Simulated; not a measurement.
# I16Te2, a composed functional: a self-consistent calculation at fixed positions

Program: an electronic-structure code (development build), plane waves with its own PAW datasets. The cell is disordered. It was generated, and needn't be a real material.

## Input

Lengths are in Å, energies in eV and positions fractional. Keys for the starting density, mixing and convergence are left out.

```yaml
crystal:
  lattice:
    - [9.470889, 0.053228, 0.242757]
    - [-0.066011, 9.406393, -0.177148]
    - [-0.659166, 0.022244, 8.999799]
  atoms:
    - { symbol: I, position: [0.754461, 0.317732, 0.472357] }
    - { symbol: I, position: [0.496185, 0.766791, 0.015121] }
    - { symbol: I, position: [0.450371, 0.584076, 0.361167] }
    - { symbol: I, position: [0.544149, 0.493528, 0.739332] }
    - { symbol: I, position: [0.405624, 0.859392, 0.636055] }
    - { symbol: I, position: [0.823735, 0.6848, 0.572103] }
    - { symbol: I, position: [0.611367, 0.348376, 0.100639] }
    - { symbol: I, position: [0.711911, 0.096319, 0.803767] }
    - { symbol: I, position: [0.38558, 0.229749, 0.489212] }
    - { symbol: I, position: [0.638286, 0.945547, 0.345494] }
    - { symbol: I, position: [0.052732, 0.140518, 0.640323] }
    - { symbol: I, position: [0.175834, 0.553144, 0.647987] }
    - { symbol: I, position: [0.044769, 0.840721, 0.881628] }
    - { symbol: I, position: [0.913393, 0.119473, 0.152671] }
    - { symbol: I, position: [0.89586, 0.601852, 0.139901] }
    - { symbol: I, position: [0.347052, 0.136612, 0.904908] }
    - { symbol: Te, position: [0.251167, 0.958289, 0.235046] }
    - { symbol: Te, position: [0.238174, 0.481199, 0.036102] }
kpoints:
  mp_grid: { grid: [2, 2, 2], shift: [0.5, 0.0, 0.0] }
magnetization:
  spin_polarized: false
scf:
  occupations: { method: fermi_dirac }
  lower_state_search: "off"
hamiltonian:
  pseudopotentials: { kind: paw }
  xc: { exchange: { b88: 0.72, rpw86: 0.28 }, correlation: pbesol }
basis:
  ecutwfc: 420
```

## Result

- Free energy: -134889.2107 eV per cell, -7493.8450 eV per atom (its zero depends on the PAW datasets)
- Energy extrapolated to zero smearing: -134888.6670 eV per cell
- Valence electrons: 304
- k-points at the start of the run: 4
- Spin: not polarised

Electrons near each atom are the smooth valence density's integral over a sphere (radii in Å: I 1.40, Te 1.40). The spheres may overlap, only waves up to 11 Å⁻¹ are summed, and the values aren't ionic charges.

| Atom | Electrons |
|---|---|
| I 1 | 14.89 |
| I 2 | 14.89 |
| I 3 | 14.90 |
| I 4 | 14.91 |
| I 5 | 14.90 |
| I 6 | 14.90 |
| I 7 | 14.89 |
| I 8 | 14.91 |
| I 9 | 14.90 |
| I 10 | 14.90 |
| I 11 | 14.89 |
| I 12 | 14.89 |
| I 13 | 14.89 |
| I 14 | 14.89 |
| I 15 | 14.91 |
| I 16 | 14.88 |
| Te 17 | 13.72 |
| Te 18 | 13.72 |

Long-wave Fourier components of the smooth valence density, as its integral over the cell times exp(-iG·r), in electrons:

| h k l | d, Å | Re | Im |
|---|---|---|---|
| 1 0 0 | 9.463 | -34.6 | -0.84 |
| 0 1 0 | 9.407 | 2.66 | -1.81 |
| 0 0 1 | 9.013 | -2.23 | 11.1 |
| 1 0 -1 | 6.687 | -7.04 | -14.7 |
| 1 -1 0 | 6.680 | 1.26 | -5.15 |
| 1 1 0 | 6.663 | 20.9 | -1.04 |
| 0 1 -1 | 6.560 | 6.92 | 3.30 |
| 0 1 1 | 6.457 | 5.39 | 8.12 |
| 1 0 1 | 6.377 | 26.1 | -4.51 |
| 1 1 -1 | 5.476 | 25.1 | 12.1 |
| 1 -1 -1 | 5.425 | -2.23 | -10.9 |
| 1 -1 1 | 5.311 | 1.25 | 0.36 |
| 1 1 1 | 5.247 | -2.44 | 11.6 |
| 2 0 0 | 4.732 | 3.51 | 15.7 |

This state isn't known to be the ground state.
